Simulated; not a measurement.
# V2Cu4Se8K2, PBE: a self-consistent calculation at fixed positions

Program: an electronic-structure code (development build), plane waves with its own PAW datasets. The cell is a slab in vacuum. It was generated, and needn't be a real material.

## Input

Lengths are in Å, energies in eV and positions fractional. Keys for the starting density, mixing and convergence are left out.

```yaml
crystal:
  lattice:
    - [9.965627, 0.0, 0.0]
    - [1.698626, -5.488807, 0.0]
    - [0.0, 0.0, 23.41469357]
  atoms:
    - { symbol: V, position: [0.190091, 0.444486, 0.46202742] }
    - { symbol: V, position: [0.761253, 0.628832, 0.63698009] }
    - { symbol: Cu, position: [0.978562, 0.459116, 0.54357391] }
    - { symbol: Cu, position: [0.013107, 0.469976, 0.3738642] }
    - { symbol: Se, position: [0.005334, 0.778281, 0.45842612] }
    - { symbol: Se, position: [0.975579, 0.738972, 0.61811106] }
    - { symbol: K, position: [0.603683, 0.964893, 0.45483713] }
    - { symbol: K, position: [0.347206, 0.597646, 0.62703788] }
    - { symbol: Se, position: [0.421496, 0.543644, 0.46321321] }
    - { symbol: Se, position: [0.539873, 0.9429, 0.63179862] }
    - { symbol: Cu, position: [0.218467, 0.895252, 0.46310605] }
    - { symbol: Cu, position: [0.74027, 0.123384, 0.63049864] }
    - { symbol: Se, position: [0.186591, 0.19138, 0.54796925] }
    - { symbol: Se, position: [0.759606, 0.366173, 0.53589174] }
    - { symbol: Se, position: [0.217086, 0.084766, 0.36301991] }
    - { symbol: Se, position: [0.780365, 0.366196, 0.3689155] }
kpoints:
  mp_grid: { grid: [2, 4, 1], shift: [0.0, 0.0, 0.0] }
magnetization:
  spin_polarized: false
scf:
  occupations: { method: fermi_dirac }
  lower_state_search: "off"
hamiltonian:
  pseudopotentials: { kind: paw }
  xc: pbe
efield:
  axis: 3
  dipole_correction: true
  amplitude: -0.02
basis:
  ecutwfc: 420
```

## Result

- Free energy: -79156.0292 eV per cell, -4947.2518 eV per atom (its zero depends on the PAW datasets)
- Energy extrapolated to zero smearing: -79155.7916 eV per cell
- Valence electrons: 248
- k-points at the start of the run: 6
- Spin: not polarised

Electrons near each atom are the smooth valence density's integral over a sphere (radii in Å: V 1.40, Cu 1.40, Se 1.40, K 1.40). The spheres may overlap, only waves up to 11 Å⁻¹ are summed, and the values aren't ionic charges.

| Atom | Electrons |
|---|---|
| V 1 | 12.15 |
| V 2 | 11.85 |
| Cu 3 | 18.75 |
| Cu 4 | 18.20 |
| Se 5 | 15.09 |
| Se 6 | 14.99 |
| K 7 | 7.77 |
| K 8 | 7.80 |
| Se 9 | 14.93 |
| Se 10 | 15.00 |
| Cu 11 | 18.54 |
| Cu 12 | 18.22 |
| Se 13 | 15.13 |
| Se 14 | 14.85 |
| Se 15 | 14.77 |
| Se 16 | 14.69 |

Long-wave Fourier components of the smooth valence density, as its integral over the cell times exp(-iG·r), in electrons:

| h k l | d, Å | Re | Im |
|---|---|---|---|
| 0 0 1 | 23.415 | -203 | 10.9 |
| 0 0 2 | 11.707 | 97.8 | -12.9 |
| 1 0 0 | 9.520 | 48.1 | 0.10 |
| 1 0 1 | 8.819 | -72.3 | -7.68 |
| 1 0 -1 | 8.819 | -11.0 | 23.7 |
| 0 0 3 | 7.805 | 4.93 | 3.43 |
| 1 0 2 | 7.386 | 69.6 | -9.07 |
| 1 0 -2 | 7.386 | -18.8 | -43.2 |
| 1 0 3 | 6.036 | -42.9 | 39.7 |
| 1 0 -3 | 6.036 | 29.5 | 41.0 |
| 0 0 4 | 5.854 | -51.0 | 12.5 |
| 1 1 0 | 5.512 | -21.0 | -15.4 |
| 0 1 0 | 5.489 | -24.9 | -4.06 |
| 1 1 1 | 5.366 | -8.60 | 6.90 |

This state isn't known to be the ground state.
